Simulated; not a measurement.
# Hg4Pd3, PBE: a self-consistent calculation at fixed positions

Program: an electronic-structure code (development build), plane waves with its own PAW datasets. The cell is a crystal's, with a point defect. It was generated, and needn't be a real material.

## Input

Lengths are in Å, energies in eV and positions fractional. Keys for the starting density, mixing and convergence are left out.

```yaml
crystal:
  lattice:
    - [4.325259, -0.007054, 0.011128]
    - [0.002602, 4.33951, 3.765024]
    - [0.016711, -4.339882, 3.765452]
  atoms:
    - { symbol: Hg, position: [0.072834, 0.983742, 0.98778] }
    - { symbol: Hg, position: [0.047914, 0.521625, 0.48122] }
    - { symbol: Pd, position: [0.061333, 0.597302, 0.049821] }
    - { symbol: Pd, position: [0.96621, 0.979749, 0.512259] }
    - { symbol: Pd, position: [0.542833, 0.779157, 0.757531] }
    - { symbol: Hg, position: [0.519229, 0.700941, 0.246253] }
    - { symbol: Hg, position: [0.55997, 0.340025, 0.829704] }
kpoints:
  mp_grid: { grid: [4, 3, 3], shift: [0.0, 0.0, 0.0] }
magnetization:
  spin_polarized: false
scf:
  occupations: { method: fermi_dirac }
  lower_state_search: "off"
hamiltonian:
  pseudopotentials: { kind: paw }
  xc: pbe
basis:
  ecutwfc: 420
```

## Result

- Free energy: -76169.8257 eV per cell, -10881.4037 eV per atom (its zero depends on the PAW datasets)
- Energy extrapolated to zero smearing: -76169.7721 eV per cell
- Valence electrons: 134
- k-points at the start of the run: 19
- Spin: not polarised

Electrons near each atom are the smooth valence density's integral over a sphere (radii in Å: Hg 1.40, Pd 1.40). The spheres may overlap, only waves up to 11 Å⁻¹ are summed, and the values aren't ionic charges.

| Atom | Electrons |
|---|---|
| Hg 1 | 18.84 |
| Hg 2 | 18.69 |
| Pd 3 | 17.82 |
| Pd 4 | 17.20 |
| Pd 5 | 17.37 |
| Hg 6 | 18.91 |
| Hg 7 | 18.60 |

Long-wave Fourier components of the smooth valence density, as its integral over the cell times exp(-iG·r), in electrons:

| h k l | d, Å | Re | Im |
|---|---|---|---|
| 0 0 1 | 5.688 | 8.78 | 9.32 |
| 0 1 0 | 5.688 | -8.79 | 32.6 |
| 0 1 -1 | 4.340 | -13.5 | -7.58 |
| 1 0 0 | 4.325 | 12.5 | -2.46 |
| 0 1 1 | 3.765 | 15.0 | 7.55 |
| 1 0 1 | 3.453 | -17.0 | -20.0 |
| 1 1 0 | 3.446 | 13.7 | -0.84 |
| 1 -1 0 | 3.440 | 7.80 | 4.93 |
| 1 0 -1 | 3.433 | -1.09 | 6.54 |
| 1 -1 1 | 3.068 | 12.3 | -12.9 |
| 1 1 -1 | 3.058 | 15.4 | -8.04 |
| 1 1 1 | 2.847 | 5.87 | 4.85 |
| 0 0 2 | 2.844 | 13.9 | 6.90 |
| 0 2 0 | 2.844 | 12.5 | -0.56 |

This state isn't known to be the ground state.
